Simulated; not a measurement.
# Bi2Ag2Cs4Cl12I4Te2O10, LDA: a self-consistent calculation at fixed positions

Program: an electronic-structure code (development build), plane waves with its own PAW datasets. The cell is a stack of two films. It was generated, and needn't be a real material.

## Input

Lengths are in Å, energies in eV and positions fractional. Keys for the starting density, mixing and convergence are left out.

```yaml
crystal:
  lattice:
    - [7.386928, -0.011716, -0.0024]
    - [3.569188, -6.547962, -0.007737]
    - [-0.005885, 0.018223, 18.16839]
  atoms:
    - { symbol: Bi, position: [0.346629, 0.017919, 0.20294] }
    - { symbol: Bi, position: [0.686793, 0.36274, 0.541541] }
    - { symbol: Ag, position: [0.729766, 0.341833, 0.04302] }
    - { symbol: Ag, position: [0.040849, 0.667978, 0.362875] }
    - { symbol: Cs, position: [0.037881, 0.639116, 0.124573] }
    - { symbol: Cs, position: [0.385733, 0.009106, 0.456132] }
    - { symbol: Cs, position: [0.690583, 0.336116, 0.293535] }
    - { symbol: Cs, position: [0.018974, 0.672534, 0.621446] }
    - { symbol: Cl, position: [0.195187, 0.845463, 0.289974] }
    - { symbol: Cl, position: [0.509687, 0.170719, 0.611173] }
    - { symbol: Cl, position: [0.540066, 0.13486, 0.120353] }
    - { symbol: Cl, position: [0.884106, 0.485895, 0.449039] }
    - { symbol: Cl, position: [0.04973, 0.155864, 0.118578] }
    - { symbol: Cl, position: [0.367382, 0.494431, 0.452517] }
    - { symbol: Cl, position: [0.718859, 0.824705, 0.289146] }
    - { symbol: Cl, position: [0.027489, 0.181117, 0.621753] }
    - { symbol: Cl, position: [0.522712, 0.679179, 0.121651] }
    - { symbol: Cl, position: [0.873367, 0.991941, 0.461265] }
    - { symbol: Cl, position: [0.18298, 0.332399, 0.288485] }
    - { symbol: Cl, position: [0.553981, 0.661627, 0.618216] }
    - { symbol: I, position: [0.397506, 0.734842, 0.928061] }
    - { symbol: I, position: [0.901614, 0.218516, 0.92549] }
    - { symbol: I, position: [0.598845, 0.587499, 0.728529] }
    - { symbol: I, position: [0.079798, 0.067952, 0.731719] }
    - { symbol: Te, position: [0.973208, 0.636359, 0.829568] }
    - { symbol: Te, position: [0.507918, 0.131823, 0.820329] }
    - { symbol: O, position: [0.157237, 0.712052, 0.7502] }
    - { symbol: O, position: [0.693309, 0.259703, 0.798372] }
    - { symbol: O, position: [0.904119, 0.559873, 0.914656] }
    - { symbol: O, position: [0.31739, 0.011009, 0.832386] }
    - { symbol: O, position: [0.272728, 0.391312, 0.867369] }
    - { symbol: O, position: [0.727927, 0.836222, 0.790481] }
    - { symbol: O, position: [0.379301, 0.192955, 0.730377] }
    - { symbol: O, position: [0.016635, 0.848075, 0.904419] }
    - { symbol: O, position: [0.587019, 0.090106, 0.935358] }
    - { symbol: O, position: [0.964977, 0.470477, 0.767068] }
kpoints:
  mp_grid: { grid: [3, 3, 1], shift: [0.0, 0.0, 0.5] }
magnetization:
  spin_polarized: false
scf:
  occupations: { method: fermi_dirac, width: 0.0146 }
  lower_state_search: "off"
hamiltonian:
  pseudopotentials: { kind: paw }
  xc: lda
basis:
  ecutwfc: 420
```

## Result

- Free energy: -122258.3086 eV per cell, -3396.0641 eV per atom (its zero depends on the PAW datasets)
- Energy extrapolated to zero smearing: -122258.2983 eV per cell
- Valence electrons: 348
- k-points at the start of the run: 5
- Spin: not polarised

Electrons near each atom are the smooth valence density's integral over a sphere (radii in Å: Bi 1.40, Ag 1.40, Cs 1.40, Cl 1.28, I 1.40, Te 1.40, O 0.95). The spheres may overlap, only waves up to 11 Å⁻¹ are summed, and the values aren't ionic charges.

| Atom | Electrons |
|---|---|
| Bi 1 | 12.79 |
| Bi 2 | 12.80 |
| Ag 3 | 18.08 |
| Ag 4 | 18.02 |
| Cs 5 | 6.66 |
| Cs 6 | 6.66 |
| Cs 7 | 6.66 |
| Cs 8 | 6.70 |
| Cl 9 | 6.23 |
| Cl 10 | 6.14 |
| Cl 11 | 6.19 |
| Cl 12 | 6.18 |
| Cl 13 | 6.26 |
| Cl 14 | 6.18 |
| Cl 15 | 6.20 |
| Cl 16 | 6.43 |
| Cl 17 | 6.18 |
| Cl 18 | 6.16 |
| Cl 19 | 6.22 |
| Cl 20 | 6.60 |
| I 21 | 14.77 |
| I 22 | 14.89 |
| I 23 | 15.25 |
| I 24 | 15.06 |
| Te 25 | 15.53 |
| Te 26 | 14.69 |
| O 27 | 5.43 |
| O 28 | 5.49 |
| O 29 | 5.63 |
| O 30 | 5.50 |
| O 31 | 5.52 |
| O 32 | 5.75 |
| O 33 | 5.62 |
| O 34 | 5.36 |
| O 35 | 5.33 |
| O 36 | 5.82 |

Long-wave Fourier components of the smooth valence density, as its integral over the cell times exp(-iG·r), in electrons:

| h k l | d, Å | Re | Im |
|---|---|---|---|
| 0 0 1 | 18.168 | 25.9 | 57.0 |
| 0 0 2 | 9.084 | -34.6 | 40.8 |
| 0 1 0 | 6.542 | -9.29 | -10.4 |
| 1 0 0 | 6.480 | 9.25 | 16.3 |
| 1 1 0 | 6.385 | 9.00 | -14.5 |
| 0 1 -1 | 6.159 | 2.50 | -9.09 |
| 0 1 1 | 6.151 | 20.4 | -15.3 |
| 1 0 1 | 6.104 | -19.2 | 3.93 |
| 1 0 -1 | 6.103 | 6.05 | 9.76 |
| 0 0 3 | 6.056 | -20.6 | -11.5 |
| 1 1 -1 | 6.026 | -2.23 | -20.9 |
| 1 1 1 | 6.020 | 13.9 | -12.2 |
| 0 1 -2 | 5.314 | 5.02 | -15.9 |
| 0 1 2 | 5.304 | -44.8 | -23.8 |

This state isn't known to be the ground state.
